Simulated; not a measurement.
# PtCoF6, r2SCAN: a self-consistent calculation at fixed positions

Program: an electronic-structure code (development build), plane waves with its own PAW datasets. The cell matches entry 1536613 of the Crystallography Open Database, at 0.983 times its volume per atom.

## Input

Lengths are in Å, energies in eV and positions fractional. Keys for the starting density, mixing and convergence are left out.

```yaml
crystal:
  lattice:
    - [4.971919, 0.0, 0.0]
    - [-2.485959, 4.305811, 0.0]
    - [0.0, -2.870537, 4.577477]
  atoms:
    - { symbol: Pt, position: [0.0, 0.0, 0.0] }
    - { symbol: Co, position: [0.5, 0.0, 0.5] }
    - { symbol: F, position: [0.236, 0.876, 0.751] }
    - { symbol: F, position: [0.875, 0.111, 0.751] }
    - { symbol: F, position: [0.64, 0.515, 0.751] }
    - { symbol: F, position: [0.764, 0.124, 0.249] }
    - { symbol: F, position: [0.125, 0.889, 0.249] }
    - { symbol: F, position: [0.36, 0.485, 0.249] }
kpoints:
  mp_grid: { grid: [5, 5, 4], shift: [0.0, 0.0, 0.5] }
magnetization:
  spin_polarized: false
scf:
  occupations: { method: fermi_dirac, width: 0.0224 }
  lower_state_search: "off"
hamiltonian:
  pseudopotentials: { kind: paw }
  xc: r2scan
total_charge: 2
basis:
  ecutwfc: 500
```

## Result

- Free energy: -22532.1789 eV per cell, -2816.5224 eV per atom (its zero depends on the PAW datasets)
- Energy extrapolated to zero smearing: -22532.1696 eV per cell
- Valence electrons: 75
- k-points at the start of the run: 50
- Spin: not polarised

Electrons near each atom are the smooth valence density's integral over a sphere (radii in Å: Pt 1.40, Co 1.39, F 0.96). The spheres may overlap, only waves up to 11 Å⁻¹ are summed, and the values aren't ionic charges.

| Atom | Electrons |
|---|---|
| Pt 1 | 17.72 |
| Co 2 | 16.40 |
| F 3 | 6.68 |
| F 4 | 6.68 |
| F 5 | 6.68 |
| F 6 | 6.68 |
| F 7 | 6.68 |
| F 8 | 6.68 |

Long-wave Fourier components of the smooth valence density, as its integral over the cell times exp(-iG·r), in electrons:

| h k l | d, Å | Re | Im |
|---|---|---|---|
| 0 0 1 | 4.577 | -0.34 | 0.00 |
| 0 1 -1 | 4.109 | 1.06 | 0.00 |
| 1 0 0 | 4.109 | 1.06 | 0.00 |
| 1 -1 0 | 4.109 | 1.06 | 0.00 |
| 1 0 -1 | 3.648 | 30.8 | 0.00 |
| 1 -1 1 | 3.648 | 30.8 | 0.00 |
| 0 1 0 | 3.648 | 30.8 | 0.00 |
| 0 1 -2 | 2.684 | 16.1 | 0.00 |
| 1 0 1 | 2.684 | 16.1 | 0.00 |
| 1 -1 -1 | 2.684 | 16.1 | 0.00 |
| 1 1 -1 | 2.486 | 6.60 | 0.00 |
| 2 -1 0 | 2.486 | 6.60 | 0.00 |
| 1 -2 1 | 2.486 | 6.60 | 0.00 |
| 1 0 -2 | 2.316 | -4.00 | 0.00 |

This state isn't known to be the ground state.
